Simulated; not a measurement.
# Br6Cr2Cs2, PBE with spin-orbit coupling: a self-consistent calculation at fixed positions

Program: an electronic-structure code (development build), plane waves with its own PAW datasets. The cell is strained, with displaced atoms. It was generated, and needn't be a real material.

## Input

Lengths are in Å, energies in eV and positions fractional. Keys for the starting density, mixing and convergence are left out.

```yaml
crystal:
  lattice:
    - [3.699623, 6.456936, -0.034943]
    - [-3.738543, 6.479406, -0.041669]
    - [0.005767, -0.037925, 6.522422]
  atoms:
    - { symbol: Br, position: [0.150915, 0.676632, 0.293596] }
    - { symbol: Br, position: [0.328967, 0.814805, 0.757473] }
    - { symbol: Br, position: [0.200373, 0.109718, 0.254971] }
    - { symbol: Br, position: [0.834374, 0.361173, 0.788888] }
    - { symbol: Br, position: [0.681038, 0.159942, 0.291085] }
    - { symbol: Br, position: [0.823888, 0.855838, 0.774553] }
    - { symbol: Cr, position: [0.000765, 0.001821, 0.038264] }
    - { symbol: Cr, position: [0.007852, 0.006049, 0.489866] }
    - { symbol: Cs, position: [0.360469, 0.337952, 0.766984] }
    - { symbol: Cs, position: [0.669907, 0.617187, 0.269107] }
kpoints:
  mp_grid: { grid: [3, 3, 3], shift: [0.5, 0.0, 0.0] }
magnetization:
  noncollinear: true
  spin_orbit: true
scf:
  occupations: { method: fermi_dirac }
hamiltonian:
  pseudopotentials: { kind: paw_fr }
  xc: pbe
basis:
  ecutwfc: 420
```

## Result

- Free energy: -34814.5843 eV per cell, -3481.4584 eV per atom (its zero depends on the PAW datasets)
- Energy extrapolated to zero smearing: -34814.3520 eV per cell
- Valence electrons: 88
- k-points at the start of the run: 14
- Spin: spinor wavefunctions, with every site's spin moment under 0.01 μB

Electrons near each atom are the smooth valence density's integral over a sphere (radii in Å: Br 1.40, Cr 1.40, Cs 1.40). The spheres may overlap, only waves up to 11 Å⁻¹ are summed, and the values aren't ionic charges.

| Atom | Electrons |
|---|---|
| Br 1 | 6.12 |
| Br 2 | 6.07 |
| Br 3 | 6.16 |
| Br 4 | 6.05 |
| Br 5 | 6.14 |
| Br 6 | 6.06 |
| Cr 7 | 13.00 |
| Cr 8 | 13.11 |
| Cs 9 | 6.69 |
| Cs 10 | 6.69 |

Long-wave Fourier components of the smooth valence density, as its integral over the cell times exp(-iG·r), in electrons:

| h k l | d, Å | Re | Im |
|---|---|---|---|
| 0 0 1 | 6.522 | -1.08 | -3.53 |
| 1 1 0 | 6.468 | 28.2 | -1.67 |
| 0 1 0 | 6.465 | 23.7 | 0.28 |
| 1 0 0 | 6.431 | 23.0 | 0.24 |
| 1 1 -1 | 4.620 | 1.65 | 3.73 |
| 0 1 -1 | 4.609 | -1.20 | 3.90 |
| 1 0 -1 | 4.589 | -0.36 | 5.47 |
| 0 1 1 | 4.575 | 0.13 | -5.42 |
| 1 0 1 | 4.569 | 0.72 | -3.28 |
| 1 1 1 | 4.566 | -4.26 | -5.07 |
| 1 2 0 | 3.740 | 21.4 | 1.31 |
| 2 1 0 | 3.721 | 21.0 | -2.06 |
| 1 -1 0 | 3.719 | 20.7 | -3.79 |
| 0 0 2 | 3.261 | -6.88 | 4.80 |

A later search on this cell and these settings reached a state 314 meV per atom lower, so the state above isn't the ground state.
